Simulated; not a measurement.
# Se6F2Tl2, r2SCAN: a self-consistent calculation at fixed positions

Program: an electronic-structure code (development build), plane waves with its own PAW datasets. The cell is a known structure type with other elements put in, at an estimated volume. It was generated, and needn't be a real material.

## Input

Lengths are in Å, energies in eV and positions fractional. Keys for the starting density, mixing and convergence are left out.

```yaml
crystal:
  lattice:
    - [0.0, 6.965093, 0.0]
    - [4.008061, -3.482546, 4.557325]
    - [4.008061, 3.482546, -4.557325]
  atoms:
    - { symbol: Se, position: [0.5, 0.3051, 0.3051] }
    - { symbol: Se, position: [0.5, 0.6949, 0.6949] }
    - { symbol: F, position: [0.3372, 0.3372, 0.6628] }
    - { symbol: F, position: [0.6628, 0.6628, 0.3372] }
    - { symbol: Tl, position: [0.0, 0.7351, 0.7351] }
    - { symbol: Tl, position: [0.0, 0.2649, 0.2649] }
    - { symbol: Se, position: [0.4647, 0.222, 0.778] }
    - { symbol: Se, position: [0.9793, 0.222, 0.778] }
    - { symbol: Se, position: [0.5353, 0.778, 0.222] }
    - { symbol: Se, position: [0.0207, 0.778, 0.222] }
kpoints:
  mp_grid: { grid: [3, 3, 3], shift: [0.0, 0.5, 0.5] }
magnetization:
  spin_polarized: false
scf:
  occupations: { method: cold, width: 0.1641 }
  lower_state_search: "off"
hamiltonian:
  pseudopotentials: { kind: paw }
  xc: r2scan
total_charge: -1
basis:
  ecutwfc: 500
```

## Result

- Free energy: -57387.5337 eV per cell, -5738.7534 eV per atom (its zero depends on the PAW datasets)
- Energy extrapolated to zero smearing: -57387.5418 eV per cell
- Valence electrons: 137
- k-points at the start of the run: 8
- Spin: not polarised

Electrons near each atom are the smooth valence density's integral over a sphere (radii in Å: Se 1.40, F 0.96, Tl 1.40). The spheres may overlap, only waves up to 11 Å⁻¹ are summed, and the values aren't ionic charges.

| Atom | Electrons |
|---|---|
| Se 1 | 14.77 |
| Se 2 | 14.77 |
| F 3 | 6.77 |
| F 4 | 6.77 |
| Tl 5 | 11.15 |
| Tl 6 | 11.15 |
| Se 7 | 14.87 |
| Se 8 | 14.87 |
| Se 9 | 14.87 |
| Se 10 | 14.87 |

Long-wave Fourier components of the smooth valence density, as its integral over the cell times exp(-iG·r), in electrons:

| h k l | d, Å | Re | Im |
|---|---|---|---|
| 0 1 0 | 6.019 | -8.39 | 0.00 |
| 0 0 1 | 6.019 | -8.39 | 0.00 |
| 1 0 0 | 5.534 | -13.2 | 0.00 |
| 1 -1 1 | 5.534 | -13.2 | 0.00 |
| 1 0 1 | 5.258 | 22.6 | 0.00 |
| 1 -1 0 | 5.258 | 22.6 | 0.00 |
| 0 1 -1 | 4.557 | -9.84 | 0.00 |
| 0 1 1 | 4.008 | 25.2 | 0.00 |
| 2 -1 1 | 3.482 | 2.91 | 0.00 |
| 1 -2 1 | 3.444 | -0.53 | 0.00 |
| 1 1 0 | 3.444 | -0.53 | 0.00 |
| 1 -1 2 | 3.444 | -0.53 | 0.00 |
| 1 0 -1 | 3.444 | -0.53 | 0.00 |
| 1 -2 0 | 3.246 | -2.34 | 0.00 |

This state isn't known to be the ground state.
